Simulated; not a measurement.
# B3N6LiSr4, r2SCAN: a self-consistent calculation at fixed positions

Program: an electronic-structure code (development build), plane waves with its own PAW datasets. The cell is strained, with displaced atoms. It was generated, and needn't be a real material.

## Input

Lengths are in Å, energies in eV and positions fractional. Keys for the starting density, mixing and convergence are left out.

```yaml
crystal:
  lattice:
    - [-3.668784, 3.704234, 3.686808]
    - [3.695953, -3.685525, 3.695268]
    - [3.642661, 3.659402, -3.668099]
  atoms:
    - { symbol: B, position: [0.019359, 0.516496, 0.508883] }
    - { symbol: B, position: [0.511604, 0.996102, 0.488679] }
    - { symbol: B, position: [0.504073, 0.496953, 0.990808] }
    - { symbol: "N", position: [0.994657, 0.322177, 0.32787] }
    - { symbol: "N", position: [0.317813, 0.996853, 0.321866] }
    - { symbol: "N", position: [0.998878, 0.68654, 0.682736] }
    - { symbol: "N", position: [0.680944, 0.99441, 0.677607] }
    - { symbol: "N", position: [0.321509, 0.33094, 0.008178] }
    - { symbol: "N", position: [0.686344, 0.68581, 0.997008] }
    - { symbol: Li, position: [0.013764, 0.9956, 0.997591] }
    - { symbol: Sr, position: [0.493512, 0.501508, 0.493756] }
    - { symbol: Sr, position: [0.501295, 0.988788, 0.989547] }
    - { symbol: Sr, position: [0.001197, 0.993658, 0.490896] }
    - { symbol: Sr, position: [0.988293, 0.494087, 0.997041] }
kpoints:
  mp_grid: { grid: [4, 4, 4], shift: [0.0, 0.0, 0.5] }
magnetization:
  spin_polarized: false
scf:
  occupations: { method: fermi_dirac }
  lower_state_search: "off"
hamiltonian:
  pseudopotentials: { kind: paw }
  xc: r2scan
basis:
  ecutwfc: 500
```

## Result

- Free energy: -17221.6493 eV per cell, -1230.1178 eV per atom (its zero depends on the PAW datasets)
- Energy extrapolated to zero smearing: -17221.6493 eV per cell
- Valence electrons: 82
- k-points at the start of the run: 32
- Spin: not polarised

Electrons near each atom are the smooth valence density's integral over a sphere (radii in Å: B 1.15, N 1.02, Li 1.40, Sr 1.40). The spheres may overlap, only waves up to 11 Å⁻¹ are summed, and the values aren't ionic charges.

| Atom | Electrons |
|---|---|
| B 1 | 4.63 |
| B 2 | 4.50 |
| B 3 | 4.37 |
| N 4 | 5.19 |
| N 5 | 5.13 |
| N 6 | 5.14 |
| N 7 | 5.16 |
| N 8 | 5.10 |
| N 9 | 5.14 |
| Li 10 | 2.82 |
| Sr 11 | 8.12 |
| Sr 12 | 8.11 |
| Sr 13 | 8.12 |
| Sr 14 | 8.11 |

Long-wave Fourier components of the smooth valence density, as the integral over the cell of the density times exp(-iG·r), in electrons:

| h k l | d, Å | Re | Im |
|---|---|---|---|
| 1 0 0 | 5.227 | 1.85 | 0.24 |
| 0 1 0 | 5.224 | 1.63 | 1.50 |
| 1 -1 0 | 5.216 | 1.80 | 0.36 |
| 0 1 -1 | 5.200 | 1.77 | -0.14 |
| 1 0 -1 | 5.185 | 1.84 | 0.98 |
| 0 0 1 | 5.179 | 1.38 | 0.03 |
| 1 1 -1 | 3.691 | -5.10 | -0.27 |
| 1 -1 1 | 3.682 | -4.89 | -0.83 |
| 1 -1 -1 | 3.669 | -4.74 | 0.34 |
| 1 1 0 | 3.018 | -9.93 | -0.05 |
| 0 2 -1 | 3.015 | -9.90 | 1.32 |
| 2 -1 0 | 3.014 | -10.2 | -2.04 |
| 1 -2 0 | 3.013 | -10.4 | -0.44 |
| 1 -2 1 | 3.011 | -10.2 | 0.64 |

This state isn't known to be the ground state.
